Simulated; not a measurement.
# Sn4Pt4Gd4, PBE +U: a self-consistent calculation at fixed positions

Program: an electronic-structure code (development build), plane waves with its own PAW datasets. The cell is a known structure type with other elements put in, then strained and with its atoms displaced. It was generated, and needn't be a real material.

## Input

Lengths are in Å, energies in eV and positions fractional. Keys for the starting density, mixing and convergence are left out.

```yaml
crystal:
  lattice:
    - [7.342587, 0.120508, -0.123527]
    - [0.076551, 4.646403, 0.04033]
    - [-0.134953, 0.069361, 7.829678]
  atoms:
    - { symbol: Sn, position: [0.289567, 0.24233, 0.409923] }
    - { symbol: Sn, position: [0.191671, 0.747554, 0.901787] }
    - { symbol: Sn, position: [0.796262, 0.250718, 0.09014] }
    - { symbol: Sn, position: [0.698275, 0.759508, 0.583025] }
    - { symbol: Pt, position: [0.199106, 0.255099, 0.082544] }
    - { symbol: Pt, position: [0.293938, 0.752261, 0.596674] }
    - { symbol: Pt, position: [0.70028, 0.253006, 0.41431] }
    - { symbol: Pt, position: [0.796693, 0.754765, 0.897231] }
    - { symbol: Gd, position: [0.000404, 0.24771, 0.70637] }
    - { symbol: Gd, position: [0.502675, 0.748227, 0.20863] }
    - { symbol: Gd, position: [0.504509, 0.259342, 0.806521] }
    - { symbol: Gd, position: [0.994665, 0.753271, 0.304062] }
kpoints:
  mp_grid: { grid: [3, 4, 3], shift: [0.5, 0.5, 0.0] }
magnetization:
  spin_polarized: false
scf:
  occupations: { method: cold, width: 0.0401 }
hamiltonian:
  pseudopotentials: { kind: paw }
  xc: pbe
  hubbard:
    projectors: all-electron-ortho-atomic
    sites: [{ species: Gd, l: f, u_eff: 4.35 }]
basis:
  ecutwfc: 420
```

## Result

- Free energy: -111496.0321 eV per cell, -9291.3360 eV per atom (its zero depends on the PAW datasets)
- Energy extrapolated to zero smearing: -111496.0321 eV per cell
- Valence electrons: 200
- k-points at the start of the run: 18
- Spin: not polarised

Electrons near each atom are the smooth valence density's integral over a sphere (radii in Å: Sn 1.40, Pt 1.40, Gd 1.40). The spheres may overlap, only waves up to 11 Å⁻¹ are summed, and the values aren't ionic charges.

| Atom | Electrons |
|---|---|
| Sn 1 | 12.44 |
| Sn 2 | 12.51 |
| Sn 3 | 12.44 |
| Sn 4 | 12.52 |
| Pt 5 | 17.04 |
| Pt 6 | 17.08 |
| Pt 7 | 17.07 |
| Pt 8 | 17.07 |
| Gd 9 | 15.96 |
| Gd 10 | 15.93 |
| Gd 11 | 15.94 |
| Gd 12 | 15.94 |

Eigenvalues of the Hubbard occupation matrices (for one spin):

- Gd 9 4f: 0.00 0.00 0.00 0.95 0.96 0.96 0.98
- Gd 10 4f: 0.00 0.00 0.00 0.95 0.96 0.97 0.98
- Gd 11 4f: 0.00 0.00 0.00 0.94 0.97 0.97 0.98
- Gd 12 4f: 0.00 0.00 0.00 0.95 0.96 0.97 0.98

Long-wave Fourier components of the smooth valence density, as the integral over the cell of the density times exp(-iG·r), in electrons:

| h k l | d, Å | Re | Im |
|---|---|---|---|
| 0 0 1 | 7.825 | -0.85 | 2.65 |
| 1 0 0 | 7.336 | 1.40 | 1.22 |
| 1 0 -1 | 5.447 | 8.14 | -2.13 |
| 1 0 1 | 5.262 | 9.90 | 0.57 |
| 0 1 0 | 4.644 | 0.37 | -0.02 |
| 0 1 1 | 4.026 | -3.17 | -2.92 |
| 1 1 0 | 3.984 | 0.56 | 0.64 |
| 0 1 -1 | 3.962 | 0.08 | -2.96 |
| 0 0 2 | 3.913 | -3.74 | 4.75 |
| 1 -1 0 | 3.866 | 1.42 | 0.47 |
| 2 0 0 | 3.668 | -24.1 | -4.06 |
| 1 1 -1 | 3.555 | -8.13 | -0.12 |
| 1 1 1 | 3.546 | -11.0 | 2.83 |
| 1 -1 -1 | 3.513 | 9.86 | 1.01 |

This state isn't known to be the ground state. Spin polarisation was switched off, and a magnetic state may lie much lower.
